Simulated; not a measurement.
# S4Na2Cr2, r2SCAN +U: a self-consistent calculation at fixed positions

Program: an electronic-structure code (development build), plane waves with its own PAW datasets. The cell matches entry 1539842 of the Crystallography Open Database, at 0.975 times its volume per atom.

## Input

Lengths are in Å, energies in eV and positions fractional. Keys for the starting density, mixing and convergence are left out.

```yaml
crystal:
  lattice:
    - [0.0, 2.00953468, 12.93743682]
    - [-1.74030761, -1.00476734, 12.93743682]
    - [1.74030761, -1.00476734, 12.93743682]
  atoms:
    - { symbol: S, position: [0.132, 0.132, 0.132], spin: 0.0 }
    - { symbol: S, position: [0.632, 0.632, 0.632], spin: 0.0 }
    - { symbol: S, position: [0.368, 0.368, 0.368], spin: 0.0 }
    - { symbol: S, position: [0.868, 0.868, 0.868], spin: 0.0 }
    - { symbol: Na, position: [0.25, 0.25, 0.25], spin: 0.0 }
    - { symbol: Na, position: [0.75, 0.75, 0.75], spin: 0.0 }
    - { symbol: Cr, position: [0.0, 0.0, 0.0], spin: 3.0 }
    - { symbol: Cr, position: [0.5, 0.5, 0.5], spin: -3.0 }
kpoints:
  mp_grid: { grid: [6, 6, 6], shift: [0.0, 0.0, 0.0] }
magnetization:
  spin_polarized: true
scf:
  occupations: { method: fermi_dirac }
hamiltonian:
  pseudopotentials: { kind: paw }
  xc: r2scan
  hubbard:
    projectors: all-electron-ortho-atomic
    sites: [{ species: Cr, l: d, u_eff: 3.67 }]
basis:
  ecutwfc: 500
```

## Result

- Free energy: -13371.8495 eV per cell, -1671.4812 eV per atom (its zero depends on the PAW datasets)
- Energy extrapolated to zero smearing: -13371.8494 eV per cell
- Valence electrons: 70
- k-points at the start of the run: 32
- Spin: collinear
- Total spin moment of the cell: about 0.0 μB

Electrons near each atom are the smooth valence density's integral over a sphere (radii in Å: S 1.32, Na 1.40, Cr 1.40). The spheres may overlap, only waves up to 11 Å⁻¹ are summed, and the values aren't ionic charges. The spin moments are the program's own, from other spheres that don't overlap.

| Atom | Electrons | Spin moment, μB |
|---|---|---|
| S 1 | 5.52 | 0.14 |
| S 2 | 5.52 | -0.14 |
| S 3 | 5.52 | -0.14 |
| S 4 | 5.52 | 0.14 |
| Na 5 | 8.38 | 0.00 |
| Na 6 | 8.38 | 0.00 |
| Cr 7 | 13.33 | 3.00 |
| Cr 8 | 13.33 | -3.00 |

Long-wave Fourier components of the smooth valence density, as its integral over the cell times exp(-iG·r), in electrons:

| h k l | d, Å | Re | Im |
|---|---|---|---|
| 2 2 2 | 6.469 | 14.0 | 0.00 |
| 4 4 4 | 3.234 | 22.7 | 0.00 |
| 1 1 0 | 2.979 | 4.35 | 0.00 |
| 0 1 1 | 2.979 | 4.35 | 0.00 |
| 1 0 1 | 2.979 | 4.35 | 0.00 |
| 1 1 2 | 2.879 | 21.4 | 0.00 |
| 1 2 1 | 2.879 | 21.4 | 0.00 |
| 2 1 1 | 2.879 | 21.4 | 0.00 |
| 2 3 3 | 2.560 | 36.3 | 0.00 |
| 3 3 2 | 2.560 | 36.3 | 0.00 |
| 3 2 3 | 2.560 | 36.3 | 0.00 |
| 3 4 3 | 2.381 | 1.04 | 0.00 |
| 3 3 4 | 2.381 | 1.04 | 0.00 |
| 4 3 3 | 2.381 | 1.04 | 0.00 |

This state isn't known to be the ground state.
